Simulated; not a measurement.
# Sn2Rb4Au7, LDA: a self-consistent calculation at fixed positions

Program: an electronic-structure code (development build), plane waves with its own PAW datasets. The cell is strained, with displaced atoms. It was generated, and needn't be a real material.

## Input

Lengths are in Å, energies in eV and positions fractional. Keys for the starting density, mixing and convergence are left out.

```yaml
crystal:
  lattice:
    - [6.920793, -0.015928, -0.016508]
    - [-3.474191, 5.988887, 0.015748]
    - [-3.488532, 2.013942, 9.783874]
  atoms:
    - { symbol: Sn, position: [0.478415, 0.558475, 0.350192] }
    - { symbol: Sn, position: [0.563051, 0.476423, 0.652042] }
    - { symbol: Rb, position: [0.827234, 0.1886, 0.451142] }
    - { symbol: Rb, position: [0.195262, 0.798015, 0.561245] }
    - { symbol: Au, position: [0.026574, 0.984067, 0.015023] }
    - { symbol: Au, position: [0.818201, 0.206531, 0.778299] }
    - { symbol: Au, position: [0.800644, 0.820105, 0.766017] }
    - { symbol: Au, position: [0.201717, 0.220139, 0.753329] }
    - { symbol: Au, position: [0.18937, 0.765322, 0.234106] }
    - { symbol: Au, position: [0.822464, 0.793198, 0.22409] }
    - { symbol: Au, position: [0.200838, 0.205246, 0.224317] }
    - { symbol: Rb, position: [0.664209, 0.287824, 0.065603] }
    - { symbol: Rb, position: [0.31686, 0.681577, 0.943708] }
kpoints:
  mp_grid: { grid: [3, 3, 2], shift: [0.5, 0.5, 0.0] }
magnetization:
  spin_polarized: false
scf:
  occupations: { method: fermi_dirac, width: 0.0808 }
  lower_state_search: "off"
hamiltonian:
  pseudopotentials: { kind: paw }
  xc: lda
basis:
  ecutwfc: 420
```

## Result

- Free energy: -114499.5118 eV per cell, -8807.6548 eV per atom (its zero depends on the PAW datasets)
- Energy extrapolated to zero smearing: -114499.4742 eV per cell
- Valence electrons: 197
- k-points at the start of the run: 10
- Spin: not polarised

Electrons near each atom are the smooth valence density's integral over a sphere (radii in Å: Sn 1.40, Rb 1.40, Au 1.40). The spheres may overlap, only waves up to 11 Å⁻¹ are summed, and the values aren't ionic charges.

| Atom | Electrons |
|---|---|
| Sn 1 | 12.33 |
| Sn 2 | 12.37 |
| Rb 3 | 7.44 |
| Rb 4 | 7.43 |
| Au 5 | 17.91 |
| Au 6 | 17.83 |
| Au 7 | 17.90 |
| Au 8 | 17.87 |
| Au 9 | 17.90 |
| Au 10 | 17.95 |
| Au 11 | 17.84 |
| Rb 12 | 7.43 |
| Rb 13 | 7.43 |

Long-wave Fourier components of the smooth valence density, as its integral over the cell times exp(-iG·r), in electrons:

| h k l | d, Å | Re | Im |
|---|---|---|---|
| 0 0 1 | 9.773 | 15.5 | -1.26 |
| 1 -1 -1 | 5.887 | 24.1 | -4.63 |
| 0 1 0 | 5.857 | 19.1 | 3.19 |
| 1 0 0 | 5.855 | 28.4 | -1.87 |
| 1 -1 0 | 5.544 | 54.7 | 1.14 |
| 0 1 1 | 5.543 | 52.9 | 1.36 |
| 1 0 -1 | 5.541 | 49.5 | -0.41 |
| 0 0 2 | 4.886 | -63.8 | -8.02 |
| 1 -1 -2 | 4.656 | -10.5 | 2.51 |
| 0 1 -1 | 4.628 | -4.82 | -1.46 |
| 1 0 1 | 4.626 | -4.33 | -4.15 |
| 0 1 2 | 4.192 | -0.09 | -1.97 |
| 1 0 -2 | 4.192 | -5.15 | 2.25 |
| 1 -1 1 | 4.183 | -6.90 | -2.91 |

This state isn't known to be the ground state.
